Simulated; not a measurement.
# HgSnCu2S4, revPBE0: a self-consistent calculation at fixed positions

Program: an electronic-structure code (development build), plane waves with its own PAW datasets. The cell matches entry 2312276 of the Crystallography Open Database, at 1.026 times its volume per atom.

## Input

Lengths are in Å, energies in eV and positions fractional. Keys for the starting density, mixing and convergence are left out.

```yaml
crystal:
  lattice:
    - [0.0, 5.628462, 0.0]
    - [5.628462, 0.0, 0.0]
    - [2.814231, 2.814231, -5.477355]
  atoms:
    - { symbol: Hg, position: [0.0, 0.0, 0.0] }
    - { symbol: Sn, position: [0.5, 0.5, 0.0] }
    - { symbol: Cu, position: [0.25, 0.75, 0.5] }
    - { symbol: Cu, position: [0.75, 0.25, 0.5] }
    - { symbol: S, position: [0.60342, 0.60342, 0.27356] }
    - { symbol: S, position: [0.39658, 0.87698, 0.72644] }
    - { symbol: S, position: [0.12302, 0.12302, 0.27356] }
    - { symbol: S, position: [0.87698, 0.39658, 0.72644] }
kpoints:
  mp_grid: { grid: [2, 2, 2], shift: [0, 0, 0] }
magnetization:
  spin_polarized: false
scf:
  occupations: { method: gaussian, width: 0.0633 }
hamiltonian:
  pseudopotentials: { kind: paw }
  xc: revpbe0
basis:
  ecutwfc: 420
```

## Result

The hybrid ran on the mesh above. Its free energy and density were then corrected to a 4×4×4 mesh, by adding the change that a revPBE run showed between the two meshes.

- Free energy: -36729.4902 eV per cell, -4591.1863 eV per atom (its zero depends on the PAW datasets)
- Valence electrons: 96
- k-points at the start of the run: 4
- Spin: not polarised

Electrons near each atom are the smooth valence density's integral over a sphere (radii in Å: Hg 1.40, Sn 1.40, Cu 1.40, S 1.32). The spheres may overlap, only waves up to 11 Å⁻¹ are summed, and the values aren't ionic charges.

| Atom | Electrons |
|---|---|
| Hg 1 | 18.56 |
| Sn 2 | 12.28 |
| Cu 3 | 18.65 |
| Cu 4 | 18.65 |
| S 5 | 5.43 |
| S 6 | 5.43 |
| S 7 | 5.43 |
| S 8 | 5.43 |

Long-wave Fourier components of the smooth valence density, as its integral over the cell times exp(-iG·r), in electrons:

| h k l | d, Å | Re | Im |
|---|---|---|---|
| 0 0 1 | 5.477 | -9.10 | 0.00 |
| 0 1 0 | 5.006 | 4.84 | 0.00 |
| 0 1 1 | 5.006 | 4.84 | 0.00 |
| 1 0 0 | 5.006 | 4.84 | 0.00 |
| 1 0 1 | 5.006 | 4.84 | 0.00 |
| 1 1 1 | 3.980 | -7.62 | 0.00 |
| 1 -1 0 | 3.980 | -7.62 | 0.00 |
| 1 1 0 | 3.220 | 51.9 | -11.7 |
| 1 1 2 | 3.220 | 51.9 | 11.7 |
| 1 -1 1 | 3.220 | 51.9 | -11.7 |
| 1 -1 -1 | 3.220 | 51.9 | 11.7 |
| 0 1 2 | 3.063 | 5.13 | 0.00 |
| 0 1 -1 | 3.063 | 5.13 | 0.00 |
| 1 0 2 | 3.063 | 5.13 | 0.00 |

This state isn't known to be the ground state.
